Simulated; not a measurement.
# La2S2O2Ag2, r2SCAN: a self-consistent calculation at fixed positions

Program: an electronic-structure code (development build), plane waves with its own PAW datasets. The cell is strained, with displaced atoms. It was generated, and needn't be a real material.

## Input

Lengths are in Å, energies in eV and positions fractional. Keys for the starting density, mixing and convergence are left out.

```yaml
crystal:
  lattice:
    - [4.026472, -0.014591, 0.056064]
    - [-0.014591, 3.933753, 0.046195]
    - [0.124935, 0.102942, 8.811228]
  atoms:
    - { symbol: La, position: [0.272241, 0.237439, 0.128311] }
    - { symbol: La, position: [0.757155, 0.76052, 0.868463] }
    - { symbol: S, position: [0.225497, 0.262301, 0.684556] }
    - { symbol: S, position: [0.749758, 0.764668, 0.306653] }
    - { symbol: O, position: [0.736293, 0.237127, 0.9971] }
    - { symbol: O, position: [0.252397, 0.737438, 0.010969] }
    - { symbol: Ag, position: [0.747841, 0.229045, 0.500831] }
    - { symbol: Ag, position: [0.24436, 0.764065, 0.491315] }
kpoints:
  mp_grid: { grid: [5, 5, 2], shift: [0.0, 0.0, 0.5] }
magnetization:
  spin_polarized: false
scf:
  occupations: { method: cold, width: 0.0905 }
  lower_state_search: "off"
hamiltonian:
  pseudopotentials: { kind: paw }
  xc: r2scan
basis:
  ecutwfc: 500
```

## Result

- Free energy: -30697.8259 eV per cell, -3837.2282 eV per atom (its zero depends on the PAW datasets)
- Energy extrapolated to zero smearing: -30697.8259 eV per cell
- Valence electrons: 84
- k-points at the start of the run: 25
- Spin: not polarised

Electrons near each atom are the smooth valence density's integral over a sphere (radii in Å: La 1.40, S 1.32, O 0.95, Ag 1.40). The spheres may overlap, only waves up to 11 Å⁻¹ are summed, and the values aren't ionic charges.

| Atom | Electrons |
|---|---|
| La 1 | 8.46 |
| La 2 | 8.34 |
| S 3 | 5.43 |
| S 4 | 5.43 |
| O 5 | 5.84 |
| O 6 | 5.83 |
| Ag 7 | 18.20 |
| Ag 8 | 18.20 |

Long-wave Fourier components of the smooth valence density, as its integral over the cell times exp(-iG·r), in electrons:

| h k l | d, Å | Re | Im |
|---|---|---|---|
| 0 0 1 | 8.807 | -15.3 | -1.19 |
| 0 0 2 | 4.403 | 34.8 | 0.61 |
| 1 0 0 | 4.025 | -0.17 | 0.06 |
| 0 1 0 | 3.933 | 4.19 | 0.05 |
| 1 0 1 | 3.701 | -4.00 | 1.28 |
| 0 1 1 | 3.623 | -2.55 | -0.60 |
| 1 0 -1 | 3.623 | 1.14 | -1.13 |
| 0 1 -1 | 3.560 | -2.65 | 0.64 |
| 1 0 2 | 3.014 | -11.6 | 0.22 |
| 0 1 2 | 2.968 | -9.53 | 0.01 |
| 0 0 3 | 2.936 | -17.2 | -2.31 |
| 1 0 -2 | 2.930 | 10.1 | -0.74 |
| 0 1 -2 | 2.900 | 14.4 | -0.76 |
| 1 -1 0 | 2.824 | -21.0 | 0.39 |

This state isn't known to be the ground state.
